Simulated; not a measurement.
# O6Cd3LuBe2, PBE: a self-consistent calculation at fixed positions

Program: an electronic-structure code (development build), plane waves with its own PAW datasets. The cell is a known structure type with other elements put in, at an estimated volume. It was generated, and needn't be a real material.

## Input

Lengths are in Å, energies in eV and positions fractional. Keys for the starting density, mixing and convergence are left out.

```yaml
crystal:
  lattice:
    - [3.667278, 0.0, 0.0]
    - [0.0, 3.667278, 0.0]
    - [0.0, 0.0, 11.30869]
  atoms:
    - { symbol: O, position: [0.0, 0.0, 0.1521] }
    - { symbol: O, position: [0.0, 0.0, 0.8479] }
    - { symbol: Cd, position: [0.0, 0.0, 0.3636] }
    - { symbol: Cd, position: [0.0, 0.0, 0.6364] }
    - { symbol: Lu, position: [0.5, 0.5, 0.5] }
    - { symbol: Be, position: [0.5, 0.5, 0.1957] }
    - { symbol: Be, position: [0.5, 0.5, 0.8043] }
    - { symbol: Cd, position: [0.0, 0.0, 0.0] }
    - { symbol: O, position: [0.0, 0.5, 0.3816] }
    - { symbol: O, position: [0.5, 0.0, 0.3816] }
    - { symbol: O, position: [0.0, 0.5, 0.6184] }
    - { symbol: O, position: [0.5, 0.0, 0.6184] }
kpoints:
  mp_grid: { grid: [5, 5, 2], shift: [0.0, 0.0, 0.5] }
magnetization:
  spin_polarized: false
scf:
  occupations: { method: fermi_dirac, width: 0.0141 }
  lower_state_search: "off"
hamiltonian:
  pseudopotentials: { kind: paw }
  xc: pbe
basis:
  ecutwfc: 420
```

## Result

- Free energy: -43069.0714 eV per cell, -3589.0893 eV per atom (its zero depends on the PAW datasets)
- Energy extrapolated to zero smearing: -43069.0688 eV per cell
- Valence electrons: 125
- k-points at the start of the run: 6
- Spin: not polarised

Electrons near each atom are the smooth valence density's integral over a sphere (radii in Å: O 0.95, Cd 1.40, Lu 1.40, Be 1.31). The spheres may overlap, only waves up to 11 Å⁻¹ are summed, and the values aren't ionic charges.

| Atom | Electrons |
|---|---|
| O 1 | 5.71 |
| O 2 | 5.71 |
| Cd 3 | 20.52 |
| Cd 4 | 20.52 |
| Lu 5 | 23.34 |
| Be 6 | 0.96 |
| Be 7 | 0.96 |
| Cd 8 | 20.11 |
| O 9 | 5.96 |
| O 10 | 5.96 |
| O 11 | 5.96 |
| O 12 | 5.96 |

Long-wave Fourier components of the smooth valence density, as its integral over the cell times exp(-iG·r), in electrons:

| h k l | d, Å | Re | Im |
|---|---|---|---|
| 0 0 1 | 11.309 | -39.5 | 0.00 |
| 0 0 2 | 5.654 | 30.7 | 0.00 |
| 0 0 3 | 3.770 | 23.0 | 0.00 |
| 0 1 0 | 3.667 | 34.8 | 0.00 |
| 1 0 0 | 3.667 | 34.8 | 0.00 |
| 0 1 1 | 3.488 | 19.3 | 0.00 |
| 0 1 -1 | 3.488 | 19.3 | 0.00 |
| 1 0 1 | 3.488 | 19.3 | 0.00 |
| 1 0 -1 | 3.488 | 19.3 | 0.00 |
| 0 1 2 | 3.077 | -10.3 | 0.00 |
| 0 1 -2 | 3.077 | -10.3 | 0.00 |
| 1 0 2 | 3.077 | -10.3 | 0.00 |
| 1 0 -2 | 3.077 | -10.3 | 0.00 |
| 0 0 4 | 2.827 | -19.2 | 0.00 |

This state isn't known to be the ground state.
